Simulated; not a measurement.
# S4Nb2Na2, LDA with spin-orbit coupling: a self-consistent calculation at fixed positions

Program: an electronic-structure code (development build), plane waves with its own PAW datasets. The cell is strained, with displaced atoms. It was generated, and needn't be a real material. It carries a charge of +1 e.

## Input

Lengths are in Å, energies in eV and positions fractional. Keys for the starting density, mixing and convergence are left out.

```yaml
crystal:
  lattice:
    - [1.622528, 2.897159, -0.039356]
    - [-1.698884, 2.941243, 0.014494]
    - [-0.232297, -0.061919, 14.663587]
  atoms:
    - { symbol: S, position: [0.367716, 0.354135, 0.152974] }
    - { symbol: S, position: [0.663134, 0.74388, 0.636281] }
    - { symbol: S, position: [0.317557, 0.348741, 0.358291] }
    - { symbol: S, position: [0.699901, 0.630312, 0.870191] }
    - { symbol: Nb, position: [0.033698, 0.002467, 0.25464], spin: 1, spin_axis: [-0.01584, -0.00422, 0.99987] }
    - { symbol: Nb, position: [0.025429, 0.014764, 0.755105], spin: 1, spin_axis: [-0.01584, -0.00422, 0.99987] }
    - { symbol: Na, position: [0.955248, 0.037873, 0.00676] }
    - { symbol: Na, position: [0.998485, 0.99712, 0.503616] }
kpoints:
  mp_grid: { grid: [6, 6, 2], shift: [0.5, 0.5, 0.5] }
magnetization:
  noncollinear: true
  spin_orbit: true
scf:
  occupations: { method: fermi_dirac }
hamiltonian:
  pseudopotentials: { kind: paw_fr }
  xc: lda
total_charge: 1
basis:
  ecutwfc: 420
```

## Result

- Free energy: -15317.9481 eV per cell, -1914.7435 eV per atom (its zero depends on the PAW datasets)
- Energy extrapolated to zero smearing: -15317.8942 eV per cell
- Valence electrons: 67
- k-points at the start of the run: 72
- Spin: spinor wavefunctions, with every site's spin moment under 0.01 μB

Electrons near each atom are the smooth valence density's integral over a sphere (radii in Å: S 1.32, Nb 1.40, Na 1.40). The spheres may overlap, only waves up to 11 Å⁻¹ are summed, and the values aren't ionic charges.

| Atom | Electrons |
|---|---|
| S 1 | 5.50 |
| S 2 | 5.32 |
| S 3 | 5.48 |
| S 4 | 5.35 |
| Nb 5 | 11.53 |
| Nb 6 | 11.19 |
| Na 7 | 8.33 |
| Na 8 | 8.35 |

Long-wave Fourier components of the smooth valence density, as the integral over the cell of the density times exp(-iG·r), in electrons:

| h k l | d, Å | Re | Im |
|---|---|---|---|
| 0 0 1 | 14.657 | -0.12 | -0.83 |
| 0 0 2 | 7.329 | -10.1 | 0.56 |
| 0 0 3 | 4.886 | -0.14 | 1.71 |
| 0 0 4 | 3.664 | 17.6 | -2.46 |
| 0 0 5 | 2.932 | 0.43 | -0.09 |
| 0 1 0 | 2.919 | 21.3 | -1.87 |
| 1 1 0 | 2.918 | 20.9 | -1.54 |
| 0 1 1 | 2.876 | -7.05 | -1.06 |
| 1 1 -1 | 2.867 | -5.22 | 0.83 |
| 1 1 1 | 2.857 | 7.30 | -1.70 |
| 1 0 0 | 2.853 | 20.7 | -0.13 |
| 0 1 -1 | 2.850 | 4.51 | -2.76 |
| 1 0 -1 | 2.817 | 6.20 | 1.82 |
| 1 0 1 | 2.784 | -6.49 | 2.79 |

This state isn't known to be the ground state.
